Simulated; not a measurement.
# Sb4Si2Mg2, RPBE: a self-consistent calculation at fixed positions

Program: an electronic-structure code (development build), plane waves with its own PAW datasets. The cell is a known structure type with other elements put in, then strained and with its atoms displaced. It was generated, and needn't be a real material.

## Input

Lengths are in Å, energies in eV and positions fractional. Keys for the starting density, mixing and convergence are left out.

```yaml
crystal:
  lattice:
    - [0.006588, 6.339256, -0.009658]
    - [6.346643, 0.006588, -0.027243]
    - [3.200624, 3.181434, -5.632272]
  atoms:
    - { symbol: Sb, position: [0.678473, 0.104215, 0.244834] }
    - { symbol: Sb, position: [0.869993, 0.965184, 0.720383] }
    - { symbol: Sb, position: [0.98727, 0.592001, 0.301309] }
    - { symbol: Sb, position: [0.388445, 0.352112, 0.74938] }
    - { symbol: Si, position: [0.954435, 0.05426, 0.008035] }
    - { symbol: Si, position: [0.743618, 0.242949, 0.484313] }
    - { symbol: Mg, position: [0.269012, 0.810729, 0.432658] }
    - { symbol: Mg, position: [0.466093, 0.442686, 0.060502] }
kpoints:
  mp_grid: { grid: [3, 3, 3], shift: [0.0, 0.5, 0.0] }
magnetization:
  spin_polarized: false
scf:
  occupations: { method: fermi_dirac }
  lower_state_search: "off"
hamiltonian:
  pseudopotentials: { kind: paw }
  xc: rpbe
basis:
  ecutwfc: 420
```

## Result

- Free energy: -31097.9868 eV per cell, -3887.2484 eV per atom (its zero depends on the PAW datasets)
- Energy extrapolated to zero smearing: -31097.9849 eV per cell
- Valence electrons: 88
- k-points at the start of the run: 14
- Spin: not polarised

Electrons near each atom are the smooth valence density's integral over a sphere (radii in Å: Sb 1.40, Si 1.40, Mg 1.40). The spheres may overlap, only waves up to 11 Å⁻¹ are summed, and the values aren't ionic charges.

| Atom | Electrons |
|---|---|
| Sb 1 | 13.83 |
| Sb 2 | 13.33 |
| Sb 3 | 13.41 |
| Sb 4 | 13.20 |
| Si 5 | 3.95 |
| Si 6 | 4.07 |
| Mg 7 | 8.86 |
| Mg 8 | 8.84 |

Long-wave Fourier components of the smooth valence density, as its integral over the cell times exp(-iG·r), in electrons:

| h k l | d, Å | Re | Im |
|---|---|---|---|
| 0 0 1 | 5.614 | -5.80 | -6.70 |
| 0 1 1 | 5.545 | 1.48 | -5.17 |
| 1 0 1 | 5.527 | -2.48 | -1.54 |
| 1 0 0 | 5.513 | -0.93 | 6.37 |
| 0 1 0 | 5.505 | 1.92 | -6.71 |
| 1 1 1 | 4.490 | -2.58 | 10.7 |
| 1 -1 0 | 4.481 | 1.07 | 0.01 |
| 1 1 2 | 3.520 | 19.4 | -37.9 |
| 1 -1 -1 | 3.509 | 22.7 | -32.1 |
| 1 -1 1 | 3.495 | 11.2 | 37.4 |
| 1 1 0 | 3.492 | 13.6 | 33.8 |
| 0 1 2 | 3.236 | -15.4 | 6.28 |
| 1 0 2 | 3.227 | -0.06 | -6.11 |
| 1 0 -1 | 3.219 | -14.0 | 5.87 |

This state isn't known to be the ground state.
